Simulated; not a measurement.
# Au4Y5, PBE: a self-consistent calculation at fixed positions

Program: an electronic-structure code (development build), plane waves with its own PAW datasets. The cell is a crystal's, with a point defect. It was generated, and needn't be a real material.

## Input

Lengths are in Å, energies in eV and positions fractional. Keys for the starting density, mixing and convergence are left out.

```yaml
crystal:
  lattice:
    - [8.159809, 0.022819, 0.00924]
    - [0.022819, 8.062691, -0.093024]
    - [0.004479, -0.045098, 3.882821]
  atoms:
    - { symbol: Au, position: [0.654036, 0.14088, 0.918345] }
    - { symbol: Au, position: [0.868052, 0.596645, 0.978949] }
    - { symbol: Au, position: [0.330257, 0.835187, 0.926821] }
    - { symbol: Au, position: [0.155804, 0.37742, 0.949987] }
    - { symbol: "Y", position: [0.038429, 0.992372, 0.067671] }
    - { symbol: "Y", position: [0.49439, 0.491862, 0.029386] }
    - { symbol: "Y", position: [0.212079, 0.629212, 0.456492] }
    - { symbol: "Y", position: [0.831149, 0.34383, 0.390568] }
    - { symbol: "Y", position: [0.662682, 0.839167, 0.401346] }
kpoints:
  mp_grid: { grid: [3, 3, 5], shift: [0.5, 0.5, 0.5] }
magnetization:
  spin_polarized: false
scf:
  occupations: { method: fermi_dirac }
  lower_state_search: "off"
hamiltonian:
  pseudopotentials: { kind: paw }
  xc: pbe
basis:
  ecutwfc: 420
```

## Result

- Free energy: -71844.0088 eV per cell, -7982.6676 eV per atom (its zero depends on the PAW datasets)
- Energy extrapolated to zero smearing: -71843.8496 eV per cell
- Valence electrons: 131
- k-points at the start of the run: 23
- Spin: not polarised

Electrons near each atom are the smooth valence density's integral over a sphere (radii in Å: Au 1.40, Y 1.40). The spheres may overlap, only waves up to 11 Å⁻¹ are summed, and the values aren't ionic charges.

| Atom | Electrons |
|---|---|
| Au 1 | 17.83 |
| Au 2 | 17.90 |
| Au 3 | 17.96 |
| Au 4 | 17.88 |
| Y 5 | 8.78 |
| Y 6 | 8.90 |
| Y 7 | 9.04 |
| Y 8 | 8.93 |
| Y 9 | 8.75 |

Long-wave Fourier components of the smooth valence density, as its integral over the cell times exp(-iG·r), in electrons:

| h k l | d, Å | Re | Im |
|---|---|---|---|
| 1 0 0 | 8.160 | 4.88 | 2.03 |
| 0 1 0 | 8.061 | -13.9 | 6.42 |
| 1 1 0 | 5.751 | -2.31 | 0.21 |
| 1 -1 0 | 5.718 | -27.6 | 9.38 |
| 2 0 0 | 4.080 | -19.8 | -6.35 |
| 0 2 0 | 4.030 | 3.31 | 6.33 |
| 0 0 1 | 3.882 | 47.9 | 5.52 |
| 2 1 0 | 3.648 | -23.1 | -15.0 |
| 2 -1 0 | 3.632 | 25.8 | -8.14 |
| 1 2 0 | 3.622 | 34.0 | 0.14 |
| 1 -2 0 | 3.606 | -17.8 | 1.58 |
| 0 1 -1 | 3.530 | -5.80 | -7.43 |
| 1 0 1 | 3.509 | 8.00 | -10.5 |
| 1 0 -1 | 3.502 | -4.16 | -0.88 |

This state isn't known to be the ground state.
